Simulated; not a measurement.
# P2K6, HSE06: a self-consistent calculation at fixed positions

Program: an electronic-structure code (development build), plane waves with its own PAW datasets. The cell is strained, with displaced atoms. It was generated, and needn't be a real material.

## Input

Lengths are in Å, energies in eV and positions fractional. Keys for the starting density, mixing and convergence are left out.

```yaml
crystal:
  lattice:
    - [2.988974, 5.013948, -0.097377]
    - [-3.073851, 5.062951, -0.125167]
    - [0.049077, -0.226899, 10.043422]
  atoms:
    - { symbol: P, position: [0.333943, 0.343455, 0.246716] }
    - { symbol: P, position: [0.649558, 0.667482, 0.744808] }
    - { symbol: K, position: [0.326016, 0.361268, 0.580293] }
    - { symbol: K, position: [0.657582, 0.674497, 0.07979] }
    - { symbol: K, position: [0.336116, 0.319242, 0.913909] }
    - { symbol: K, position: [0.65951, 0.691855, 0.40913] }
    - { symbol: K, position: [0.017355, 0.004422, 0.252309] }
    - { symbol: K, position: [0.998059, 0.006325, 0.757542] }
kpoints:
  mp_grid: { grid: [3, 2, 1], shift: [0, 0, 0] }
magnetization:
  spin_polarized: false
scf:
  occupations: { method: fermi_dirac }
hamiltonian:
  pseudopotentials: { kind: paw }
  xc: hse06
basis:
  ecutwfc: 420
```

## Result

The hybrid ran on the mesh above. Its free energy and density were then corrected to a 4×4×2 mesh, by adding the change that a PBE run showed between the two meshes.

- Free energy: -10745.9375 eV per cell, -1343.2422 eV per atom (its zero depends on the PAW datasets)
- Valence electrons: 64
- k-points at the start of the run: 4
- Spin: not polarised

Electrons near each atom are the smooth valence density's integral over a sphere (radii in Å: P 1.39, K 1.40). The spheres may overlap, only waves up to 11 Å⁻¹ are summed, and the values aren't ionic charges.

| Atom | Electrons |
|---|---|
| P 1 | 4.17 |
| P 2 | 4.17 |
| K 3 | 7.83 |
| K 4 | 7.83 |
| K 5 | 7.83 |
| K 6 | 7.83 |
| K 7 | 7.84 |
| K 8 | 7.84 |

Long-wave Fourier components of the smooth valence density, as its integral over the cell times exp(-iG·r), in electrons:

| h k l | d, Å | Re | Im |
|---|---|---|---|
| 0 0 1 | 10.036 | 0.36 | -0.19 |
| 0 1 0 | 5.231 | -3.53 | 0.73 |
| 1 0 0 | 5.157 | -4.97 | -1.37 |
| 1 1 0 | 5.034 | -3.74 | -0.65 |
| 0 0 2 | 5.018 | -8.29 | 1.15 |
| 0 1 -1 | 4.698 | -4.78 | -0.35 |
| 1 0 -1 | 4.615 | -4.88 | 0.14 |
| 1 1 -1 | 4.582 | 5.43 | -1.78 |
| 0 1 1 | 4.581 | 6.65 | -1.47 |
| 1 0 1 | 4.558 | 4.51 | 0.47 |
| 1 1 1 | 4.421 | -6.04 | -0.32 |
| 0 1 -2 | 3.678 | -15.0 | -1.75 |
| 1 1 -2 | 3.636 | -15.5 | 2.34 |
| 1 0 -2 | 3.624 | -14.5 | -0.06 |

This state isn't known to be the ground state.
